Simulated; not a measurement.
# Ce3H3Mg3, r2SCAN: a self-consistent calculation at fixed positions

Program: an electronic-structure code (development build), plane waves with its own PAW datasets. The cell is a known structure type with other elements put in, then strained and with its atoms displaced. It was generated, and needn't be a real material.

## Input

Lengths are in Å, energies in eV and positions fractional. Keys for the starting density, mixing and convergence are left out.

```yaml
crystal:
  lattice:
    - [3.537328, 6.007882, -0.049524]
    - [-3.42983, 5.945818, -0.00052]
    - [-0.029801, -0.017571, 4.128641]
  atoms:
    - { symbol: Ce, position: [0.573353, 0.424167, 0.491821] }
    - { symbol: Ce, position: [0.42542, 0.982364, 0.508097] }
    - { symbol: Ce, position: [0.004415, 0.560873, 0.508012] }
    - { symbol: H, position: [0.347799, 0.339983, 0.973139] }
    - { symbol: H, position: [0.671055, 0.654928, 0.987835] }
    - { symbol: H, position: [0.00456, 0.991791, 0.47956] }
    - { symbol: Mg, position: [0.239348, 0.767456, 0.954584] }
    - { symbol: Mg, position: [0.750049, 0.011537, 0.012703] }
    - { symbol: Mg, position: [0.999081, 0.244067, 0.979116] }
kpoints:
  mp_grid: { grid: [3, 3, 4], shift: [0.5, 0.0, 0.5] }
magnetization:
  spin_polarized: false
scf:
  occupations: { method: gaussian, width: 0.0471 }
  lower_state_search: standard
hamiltonian:
  pseudopotentials: { kind: paw }
  xc: r2scan
basis:
  ecutwfc: 500
```

## Result

- Free energy: -25592.7065 eV per cell, -2843.6341 eV per atom (its zero depends on the PAW datasets)
- Energy extrapolated to zero smearing: -25592.6960 eV per cell
- Valence electrons: 69
- k-points at the start of the run: 18
- Spin: not polarised

Electrons near each atom are the smooth valence density's integral over a sphere (radii in Å: Ce 1.40, H 0.66, Mg 1.40). The spheres may overlap, only waves up to 11 Å⁻¹ are summed, and the values aren't ionic charges.

| Atom | Electrons |
|---|---|
| Ce 1 | 9.38 |
| Ce 2 | 9.38 |
| Ce 3 | 9.36 |
| H 4 | 0.54 |
| H 5 | 0.54 |
| H 6 | 0.52 |
| Mg 7 | 9.04 |
| Mg 8 | 9.00 |
| Mg 9 | 9.06 |

Long-wave Fourier components of the smooth valence density, as its integral over the cell times exp(-iG·r), in electrons:

| h k l | d, Å | Re | Im |
|---|---|---|---|
| 1 0 0 | 6.065 | 2.26 | -0.22 |
| 1 1 0 | 5.976 | 3.23 | -1.59 |
| 0 1 0 | 5.972 | 2.63 | -0.44 |
| 0 0 1 | 4.128 | 3.75 | 3.20 |
| 2 1 0 | 3.485 | -12.2 | -4.95 |
| 1 -1 0 | 3.483 | -12.8 | 5.09 |
| 1 0 -1 | 3.439 | 7.78 | -0.60 |
| 1 2 0 | 3.432 | -8.31 | 4.15 |
| 1 1 -1 | 3.410 | 9.15 | -0.71 |
| 0 1 1 | 3.409 | 10.1 | -1.31 |
| 1 0 1 | 3.387 | 13.7 | 1.78 |
| 1 1 1 | 3.384 | 12.4 | 1.61 |
| 0 1 -1 | 3.383 | 12.8 | -0.73 |
| 2 0 0 | 3.033 | 2.93 | -1.02 |

This state isn't known to be the ground state.
